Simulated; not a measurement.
# Ca2H2Cl2, a composed functional: a self-consistent calculation at fixed positions

Program: an electronic-structure code (development build), plane waves with its own PAW datasets. The cell is strained, with displaced atoms. It was generated, and needn't be a real material.

## Input

Lengths are in Å, energies in eV and positions fractional. Keys for the starting density, mixing and convergence are left out.

```yaml
crystal:
  lattice:
    - [3.7088, -0.035185, -0.018086]
    - [-0.035185, 3.687467, -0.014656]
    - [-0.032223, -0.026111, 6.666191]
  atoms:
    - { symbol: Ca, position: [0.055224, 0.488355, 0.145268] }
    - { symbol: Ca, position: [0.551851, 0.007933, 0.857957] }
    - { symbol: H, position: [0.001039, 0.961686, 0.9939] }
    - { symbol: H, position: [0.493254, 0.45225, 0.99431] }
    - { symbol: Cl, position: [0.042468, 0.449074, 0.68174] }
    - { symbol: Cl, position: [0.494316, 0.981751, 0.285624] }
kpoints:
  mp_grid: { grid: [3, 3, 2], shift: [0, 0, 0] }
magnetization:
  spin_polarized: false
scf:
  occupations: { method: fermi_dirac, width: 0.0567 }
hamiltonian:
  pseudopotentials: { kind: paw }
  xc:
    exchange: pbe
    correlation: pbe
    exx: { coeff: 0.391, omega: 0.311 }
basis:
  ecutwfc: 420
```

## Result

The hybrid ran on the mesh above. Its free energy and density were then corrected to a 5×5×3 mesh, by adding the change that a PBE run showed between the two meshes.

- Free energy: -5836.9700 eV per cell, -972.8283 eV per atom (its zero depends on the PAW datasets)
- Valence electrons: 36
- k-points at the start of the run: 10
- Spin: not polarised

Electrons near each atom are the smooth valence density's integral over a sphere (radii in Å: Ca 1.40, H 0.66, Cl 1.28). The spheres may overlap, only waves up to 11 Å⁻¹ are summed, and the values aren't ionic charges.

| Atom | Electrons |
|---|---|
| Ca 1 | 8.66 |
| Ca 2 | 8.68 |
| H 3 | 0.77 |
| H 4 | 0.78 |
| Cl 5 | 6.31 |
| Cl 6 | 6.35 |

Long-wave Fourier components of the smooth valence density, as its integral over the cell times exp(-iG·r), in electrons:

| h k l | d, Å | Re | Im |
|---|---|---|---|
| 0 0 1 | 6.666 | 8.71 | -0.41 |
| 1 0 0 | 3.708 | -0.20 | -1.56 |
| 0 1 0 | 3.687 | 0.23 | -1.77 |
| 0 0 2 | 3.333 | -7.29 | -1.14 |
| 1 0 -1 | 3.254 | 1.47 | 1.88 |
| 0 1 -1 | 3.237 | -0.67 | -2.19 |
| 1 0 1 | 3.227 | -3.13 | -1.14 |
| 0 1 1 | 3.215 | 2.27 | 2.04 |
| 1 -1 0 | 2.640 | -13.1 | 4.81 |
| 1 1 0 | 2.590 | -13.3 | 2.95 |
| 1 0 -2 | 2.491 | 4.03 | 12.3 |
| 0 1 -2 | 2.482 | 0.34 | -11.7 |
| 1 0 2 | 2.467 | -2.95 | -10.9 |
| 0 1 2 | 2.463 | -1.33 | 12.3 |

This state isn't known to be the ground state.
